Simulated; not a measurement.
# PrPd3, PBE: a self-consistent calculation at fixed positions

Program: an electronic-structure code (development build), plane waves with its own PAW datasets. The cell is strained, with displaced atoms. It was generated, and needn't be a real material.

## Input

Lengths are in Å, energies in eV and positions fractional. Keys for the starting density, mixing and convergence are left out.

```yaml
crystal:
  lattice:
    - [4.098914, -0.002028, 0.013046]
    - [-0.002028, 4.106676, 0.02395]
    - [0.013046, 0.02395, 4.156972]
  atoms:
    - { symbol: Pr, position: [0.012098, 0.043409, 0.988259] }
    - { symbol: Pd, position: [0.979786, 0.476073, 0.472763] }
    - { symbol: Pd, position: [0.469463, 0.996479, 0.485083] }
    - { symbol: Pd, position: [0.518933, 0.498632, 0.027045] }
kpoints:
  mp_grid: { grid: [5, 5, 4], shift: [0.0, 0.0, 0.0] }
magnetization:
  spin_polarized: false
scf:
  occupations: { method: fermi_dirac }
  lower_state_search: "off"
hamiltonian:
  pseudopotentials: { kind: paw }
  xc: pbe
basis:
  ecutwfc: 420
```

## Result

- Free energy: -27855.4420 eV per cell, -6963.8605 eV per atom (its zero depends on the PAW datasets)
- Energy extrapolated to zero smearing: -27855.2350 eV per cell
- Valence electrons: 67
- k-points at the start of the run: 51
- Spin: not polarised

Electrons near each atom are the smooth valence density's integral over a sphere (radii in Å: Pr 1.40, Pd 1.40). The spheres may overlap, only waves up to 11 Å⁻¹ are summed, and the values aren't ionic charges.

| Atom | Electrons |
|---|---|
| Pr 1 | 10.67 |
| Pd 2 | 17.40 |
| Pd 3 | 17.36 |
| Pd 4 | 17.39 |

Long-wave Fourier components of the smooth valence density, as its integral over the cell times exp(-iG·r), in electrons:

| h k l | d, Å | Re | Im |
|---|---|---|---|
| 0 0 1 | 4.157 | -6.10 | -5.56 |
| 0 1 0 | 4.106 | -6.29 | -4.12 |
| 1 0 0 | 4.099 | -5.93 | 0.15 |
| 0 1 1 | 2.938 | -6.52 | 3.04 |
| 1 0 1 | 2.928 | -5.52 | 3.10 |
| 1 0 -1 | 2.909 | -6.11 | 0.28 |
| 0 1 -1 | 2.905 | -6.13 | -3.24 |
| 1 -1 0 | 2.902 | -6.06 | -2.05 |
| 1 1 0 | 2.900 | -5.71 | -8.61 |
| 1 1 1 | 2.392 | 29.9 | 3.31 |
| 1 -1 -1 | 2.384 | 31.4 | -0.27 |
| 1 -1 1 | 2.376 | 30.5 | 2.04 |
| 1 1 -1 | 2.364 | 30.9 | 1.15 |
| 0 0 2 | 2.078 | 25.0 | 1.86 |

This state isn't known to be the ground state.
